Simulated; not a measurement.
# Sb2Te2SeSnB2O6Mg, BLYP: a self-consistent calculation at fixed positions

Program: an electronic-structure code (development build), plane waves with its own PAW datasets. The cell is a stack of two films. It was generated, and needn't be a real material.

## Input

Lengths are in Å, energies in eV and positions fractional. Keys for the starting density, mixing and convergence are left out.

```yaml
crystal:
  lattice:
    - [4.494248, -0.061543, -0.032966]
    - [2.193823, 3.750129, -0.072952]
    - [-0.111967, -0.221461, 15.253876]
  atoms:
    - { symbol: Sb, position: [0.33839, 0.090101, 0.39896] }
    - { symbol: Sb, position: [0.665594, 0.431335, 0.186859] }
    - { symbol: Te, position: [0.663285, 0.426483, 0.501911] }
    - { symbol: Te, position: [0.33554, 0.09053, 0.08286] }
    - { symbol: Se, position: [0.999046, 0.756191, 0.292049] }
    - { symbol: Sn, position: [0.089576, 0.222284, 0.694061] }
    - { symbol: B, position: [0.754811, 0.886458, 0.807971] }
    - { symbol: B, position: [0.090623, 0.220837, 0.948352] }
    - { symbol: O, position: [0.032523, 0.620879, 0.780981] }
    - { symbol: O, position: [0.740865, 0.168556, 0.778969] }
    - { symbol: O, position: [0.489838, 0.873673, 0.779007] }
    - { symbol: O, position: [0.140222, 0.822046, 0.607507] }
    - { symbol: O, position: [0.437633, 0.270333, 0.607368] }
    - { symbol: O, position: [0.686275, 0.561208, 0.606802] }
    - { symbol: Mg, position: [0.421567, 0.55828, 0.878137] }
kpoints:
  mp_grid: { grid: [5, 5, 2], shift: [0.5, 0.5, 0.5] }
magnetization:
  spin_polarized: false
scf:
  occupations: { method: fermi_dirac, width: 0.0533 }
  lower_state_search: "off"
hamiltonian:
  pseudopotentials: { kind: paw }
  xc: blyp
basis:
  ecutwfc: 420
```

## Result

- Free energy: -44160.3039 eV per cell, -2944.0203 eV per atom (its zero depends on the PAW datasets)
- Energy extrapolated to zero smearing: -44160.2573 eV per cell
- Valence electrons: 144
- k-points at the start of the run: 25
- Spin: not polarised

Electrons near each atom are the smooth valence density's integral over a sphere (radii in Å: Sb 1.40, Te 1.40, Se 1.40, Sn 1.40, B 1.15, O 0.95, Mg 1.40). The spheres may overlap, only waves up to 11 Å⁻¹ are summed, and the values aren't ionic charges.

| Atom | Electrons |
|---|---|
| Sb 1 | 13.02 |
| Sb 2 | 12.98 |
| Te 3 | 14.71 |
| Te 4 | 14.16 |
| Se 5 | 14.92 |
| Sn 6 | 12.40 |
| B 7 | 6.69 |
| B 8 | 2.30 |
| O 9 | 6.03 |
| O 10 | 5.99 |
| O 11 | 5.98 |
| O 12 | 5.47 |
| O 13 | 5.50 |
| O 14 | 5.86 |
| Mg 15 | 8.96 |

Long-wave Fourier components of the smooth valence density, as its integral over the cell times exp(-iG·r), in electrons:

| h k l | d, Å | Re | Im |
|---|---|---|---|
| 0 0 1 | 15.248 | -16.8 | 7.02 |
| 0 0 2 | 7.624 | -18.0 | -8.16 |
| 0 0 3 | 5.082 | -8.37 | -7.25 |
| 1 0 0 | 3.910 | -10.9 | -5.64 |
| 1 1 0 | 3.815 | 2.98 | -13.2 |
| 0 0 4 | 3.812 | -4.91 | -11.5 |
| 1 0 1 | 3.790 | -2.24 | -6.98 |
| 1 0 -1 | 3.786 | -5.06 | -6.65 |
| 0 1 0 | 3.779 | -5.30 | -11.6 |
| 1 1 -1 | 3.725 | -9.04 | -1.48 |
| 0 1 -1 | 3.693 | 0.16 | 6.08 |
| 1 1 1 | 3.677 | 0.11 | 5.59 |
| 0 1 1 | 3.642 | 9.07 | -0.92 |
| 1 0 2 | 3.482 | -17.5 | -4.21 |

This state isn't known to be the ground state.
